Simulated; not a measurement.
# Cs2Co2Cl6, r2SCAN: a self-consistent calculation at fixed positions

Program: an electronic-structure code (development build), plane waves with its own PAW datasets. The cell is strained, with displaced atoms. It was generated, and needn't be a real material.

## Input

Lengths are in Å, energies in eV and positions fractional. Keys for the starting density, mixing and convergence are left out.

```yaml
crystal:
  lattice:
    - [7.010135, -0.051291, 0.015244]
    - [-3.549487, 6.194911, -0.053689]
    - [0.012767, -0.044548, 5.786719]
  atoms:
    - { symbol: Cs, position: [0.339122, 0.681562, 0.750473] }
    - { symbol: Cs, position: [0.653477, 0.332118, 0.218584] }
    - { symbol: Co, position: [0.01598, 0.01484, 0.000613] }
    - { symbol: Co, position: [0.983819, 0.992565, 0.467375] }
    - { symbol: Cl, position: [0.136324, 0.826453, 0.222433] }
    - { symbol: Cl, position: [0.333126, 0.166419, 0.784805] }
    - { symbol: Cl, position: [0.152531, 0.323756, 0.240699] }
    - { symbol: Cl, position: [0.839645, 0.156633, 0.760552] }
    - { symbol: Cl, position: [0.672762, 0.858332, 0.255179] }
    - { symbol: Cl, position: [0.839541, 0.68245, 0.758212] }
kpoints:
  mp_grid: { grid: [3, 3, 3], shift: [0.5, 0.5, 0.0] }
magnetization:
  spin_polarized: false
scf:
  occupations: { method: fermi_dirac }
  lower_state_search: "off"
hamiltonian:
  pseudopotentials: { kind: paw }
  xc: r2scan
basis:
  ecutwfc: 500
```

## Result

- Free energy: -28148.6370 eV per cell, -2814.8637 eV per atom (its zero depends on the PAW datasets)
- Energy extrapolated to zero smearing: -28148.4822 eV per cell
- Valence electrons: 94
- k-points at the start of the run: 14
- Spin: not polarised

Electrons near each atom are the smooth valence density's integral over a sphere (radii in Å: Cs 1.40, Co 1.39, Cl 1.28). The spheres may overlap, only waves up to 11 Å⁻¹ are summed, and the values aren't ionic charges.

| Atom | Electrons |
|---|---|
| Cs 1 | 6.70 |
| Cs 2 | 6.71 |
| Co 3 | 16.51 |
| Co 4 | 16.31 |
| Cl 5 | 6.27 |
| Cl 6 | 6.25 |
| Cl 7 | 6.25 |
| Cl 8 | 6.24 |
| Cl 9 | 6.27 |
| Cl 10 | 6.22 |

Long-wave Fourier components of the smooth valence density, as its integral over the cell times exp(-iG·r), in electrons:

| h k l | d, Å | Re | Im |
|---|---|---|---|
| 0 1 0 | 6.168 | 32.6 | -0.59 |
| 1 -1 0 | 6.133 | 31.4 | 0.78 |
| 1 0 0 | 6.057 | 31.5 | 0.70 |
| 0 0 1 | 5.786 | 4.73 | -3.07 |
| 0 1 -1 | 4.252 | 1.64 | -0.77 |
| 1 -1 1 | 4.232 | 0.01 | -6.28 |
| 1 0 -1 | 4.192 | -0.65 | 0.13 |
| 0 1 1 | 4.189 | -0.49 | -6.11 |
| 1 -1 -1 | 4.185 | 0.34 | -0.32 |
| 1 0 1 | 4.176 | 1.23 | -7.21 |
| 1 -2 0 | 3.570 | 26.1 | 3.02 |
| 1 1 0 | 3.525 | 25.6 | 1.09 |
| 2 -1 0 | 3.505 | 26.0 | 0.78 |
| 0 2 0 | 3.084 | 10.7 | -0.63 |

This state isn't known to be the ground state.
